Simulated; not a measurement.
# Mn4O8H4, RPBE: a self-consistent calculation at fixed positions

Program: an electronic-structure code (development build), plane waves with its own PAW datasets. The cell matches entry 9009773 of the Crystallography Open Database, at 1.029 times its volume per atom.

## Input

Lengths are in Å, energies in eV and positions fractional. Keys for the starting density, mixing and convergence are left out.

```yaml
crystal:
  lattice:
    - [10.76881196, 0.0, 0.0]
    - [0.0, 2.89840247, 0.0]
    - [0.0, 0.0, 4.59746599]
  atoms:
    - { symbol: Mn, position: [0.14014, 0.25, 0.94986] }
    - { symbol: Mn, position: [0.35986, 0.75, 0.44986] }
    - { symbol: Mn, position: [0.64014, 0.25, 0.55014] }
    - { symbol: Mn, position: [0.85986, 0.75, 0.05014] }
    - { symbol: O, position: [0.81348, 0.25, 0.2989] }
    - { symbol: O, position: [0.68652, 0.75, 0.7989] }
    - { symbol: O, position: [0.31348, 0.25, 0.2011] }
    - { symbol: O, position: [0.18652, 0.75, 0.7011] }
    - { symbol: O, position: [0.92983, 0.25, 0.8053] }
    - { symbol: O, position: [0.57017, 0.75, 0.3053] }
    - { symbol: O, position: [0.42983, 0.25, 0.6947] }
    - { symbol: O, position: [0.07017, 0.75, 0.1947] }
    - { symbol: H, position: [0.901, 0.25, 0.641] }
    - { symbol: H, position: [0.599, 0.75, 0.141] }
    - { symbol: H, position: [0.401, 0.25, 0.859] }
    - { symbol: H, position: [0.099, 0.75, 0.359] }
kpoints:
  mp_grid: { grid: [2, 6, 4], shift: [0.5, 0.5, 0.0] }
magnetization:
  spin_polarized: false
scf:
  occupations: { method: fermi_dirac }
  lower_state_search: "off"
hamiltonian:
  pseudopotentials: { kind: paw }
  xc: rpbe
basis:
  ecutwfc: 420
```

## Result

- Free energy: -20224.2404 eV per cell, -1264.0150 eV per atom (its zero depends on the PAW datasets)
- Energy extrapolated to zero smearing: -20223.8524 eV per cell
- Valence electrons: 112
- k-points at the start of the run: 9
- Spin: not polarised

Electrons near each atom are the smooth valence density's integral over a sphere (radii in Å: Mn 1.40, O 0.95, H 0.66). The spheres may overlap, only waves up to 11 Å⁻¹ are summed, and the values aren't ionic charges.

| Atom | Electrons |
|---|---|
| Mn 1 | 15.02 |
| Mn 2 | 15.02 |
| Mn 3 | 15.02 |
| Mn 4 | 15.02 |
| O 5 | 5.64 |
| O 6 | 5.64 |
| O 7 | 5.64 |
| O 8 | 5.64 |
| O 9 | 6.04 |
| O 10 | 6.04 |
| O 11 | 6.04 |
| O 12 | 6.04 |
| H 13 | 1.56 |
| H 14 | 1.56 |
| H 15 | 1.56 |
| H 16 | 1.56 |

Long-wave Fourier components of the smooth valence density, as its integral over the cell times exp(-iG·r), in electrons:

| h k l | d, Å | Re | Im |
|---|---|---|---|
| 2 0 0 | 5.384 | -10.3 | 0.00 |
| 1 0 1 | 4.228 | 31.9 | 0.00 |
| 1 0 -1 | 4.228 | 31.9 | 0.00 |
| 2 0 1 | 3.496 | 10.9 | 0.00 |
| 2 0 -1 | 3.496 | -10.9 | 0.00 |
| 3 0 1 | 2.829 | -26.6 | 0.00 |
| 3 0 -1 | 2.829 | -26.6 | 0.00 |
| 4 0 0 | 2.692 | -40.9 | 0.00 |
| 2 1 0 | 2.552 | -11.1 | 0.00 |
| 2 -1 0 | 2.552 | 11.1 | 0.00 |
| 0 1 1 | 2.452 | 12.6 | 0.00 |
| 0 1 -1 | 2.452 | -12.6 | 0.00 |
| 1 1 1 | 2.391 | -28.4 | 0.00 |
| 1 1 -1 | 2.391 | -28.4 | 0.00 |

This state isn't known to be the ground state.
